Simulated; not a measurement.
# Ir6Hf2B8, r2SCAN: a self-consistent calculation at fixed positions

Program: an electronic-structure code (development build), plane waves with its own PAW datasets. The cell is a slab in vacuum. It was generated, and needn't be a real material.

## Input

Lengths are in Å, energies in eV and positions fractional. Keys for the starting density, mixing and convergence are left out.

```yaml
crystal:
  lattice:
    - [8.280828, 0.0, 0.0]
    - [-3.259833, 6.837373, 0.0]
    - [0.0, 0.0, 19.68199002]
  atoms:
    - { symbol: Ir, position: [0.134192, 0.360116, 0.46280328] }
    - { symbol: Ir, position: [0.756772, 0.081688, 0.4318669] }
    - { symbol: Ir, position: [0.813747, 0.821732, 0.51967136] }
    - { symbol: Ir, position: [0.115551, 0.762026, 0.5630322] }
    - { symbol: Ir, position: [0.268802, 0.928131, 0.43252311] }
    - { symbol: Ir, position: [0.433682, 0.307845, 0.50071042] }
    - { symbol: Hf, position: [0.437285, 0.717426, 0.50011258] }
    - { symbol: Hf, position: [0.802738, 0.400471, 0.52399225] }
    - { symbol: B, position: [0.021821, 0.005931, 0.43360526] }
    - { symbol: B, position: [0.124922, 0.067212, 0.51102511] }
    - { symbol: B, position: [0.591262, 0.548305, 0.5681331] }
    - { symbol: B, position: [0.132044, 0.489382, 0.55656371] }
    - { symbol: B, position: [0.715547, 0.042536, 0.54128475] }
    - { symbol: B, position: [0.644147, 0.585297, 0.45445402] }
    - { symbol: B, position: [0.097611, 0.628587, 0.46582777] }
    - { symbol: B, position: [0.519967, 0.086303, 0.48117344] }
kpoints:
  mp_grid: { grid: [3, 3, 1], shift: [0.0, 0.5, 0.0] }
magnetization:
  spin_polarized: false
scf:
  occupations: { method: fermi_dirac }
  lower_state_search: "off"
hamiltonian:
  pseudopotentials: { kind: paw }
  xc: r2scan
efield:
  axis: 3
  dipole_correction: true
basis:
  ecutwfc: 500
```

## Result

- Free energy: -104395.9180 eV per cell, -6524.7449 eV per atom (its zero depends on the PAW datasets)
- Energy extrapolated to zero smearing: -104395.7196 eV per cell
- Valence electrons: 178
- k-points at the start of the run: 5
- Spin: not polarised

Electrons near each atom are the smooth valence density's integral over a sphere (radii in Å: Ir 1.40, Hf 1.40, B 1.15). The spheres may overlap, only waves up to 11 Å⁻¹ are summed, and the values aren't ionic charges.

| Atom | Electrons |
|---|---|
| Ir 1 | 16.00 |
| Ir 2 | 15.87 |
| Ir 3 | 16.03 |
| Ir 4 | 15.92 |
| Ir 5 | 15.95 |
| Ir 6 | 16.03 |
| Hf 7 | 23.87 |
| Hf 8 | 23.81 |
| B 9 | 2.63 |
| B 10 | 2.71 |
| B 11 | 2.54 |
| B 12 | 2.71 |
| B 13 | 2.64 |
| B 14 | 2.55 |
| B 15 | 2.83 |
| B 16 | 2.92 |

Long-wave Fourier components of the smooth valence density, as the integral over the cell of the density times exp(-iG·r), in electrons:

| h k l | d, Å | Re | Im |
|---|---|---|---|
| 0 0 1 | 19.682 | -169 | -5.05 |
| 0 0 2 | 9.841 | 145 | 8.24 |
| 1 0 0 | 7.475 | -0.37 | 0.41 |
| 1 0 1 | 6.988 | -2.31 | 2.24 |
| 1 0 -1 | 6.988 | 5.73 | -4.32 |
| 0 1 0 | 6.837 | -3.84 | 12.0 |
| 1 -1 0 | 6.675 | -17.6 | 3.20 |
| 0 0 3 | 6.561 | -112 | -8.42 |
| 0 1 1 | 6.459 | -2.12 | -22.7 |
| 0 1 -1 | 6.459 | 13.5 | 0.68 |
| 1 -1 1 | 6.321 | 24.5 | -3.10 |
| 1 -1 -1 | 6.321 | 7.07 | -4.30 |
| 1 0 2 | 5.952 | 2.72 | -3.26 |
| 1 0 -2 | 5.952 | -13.4 | 8.68 |

This state isn't known to be the ground state.
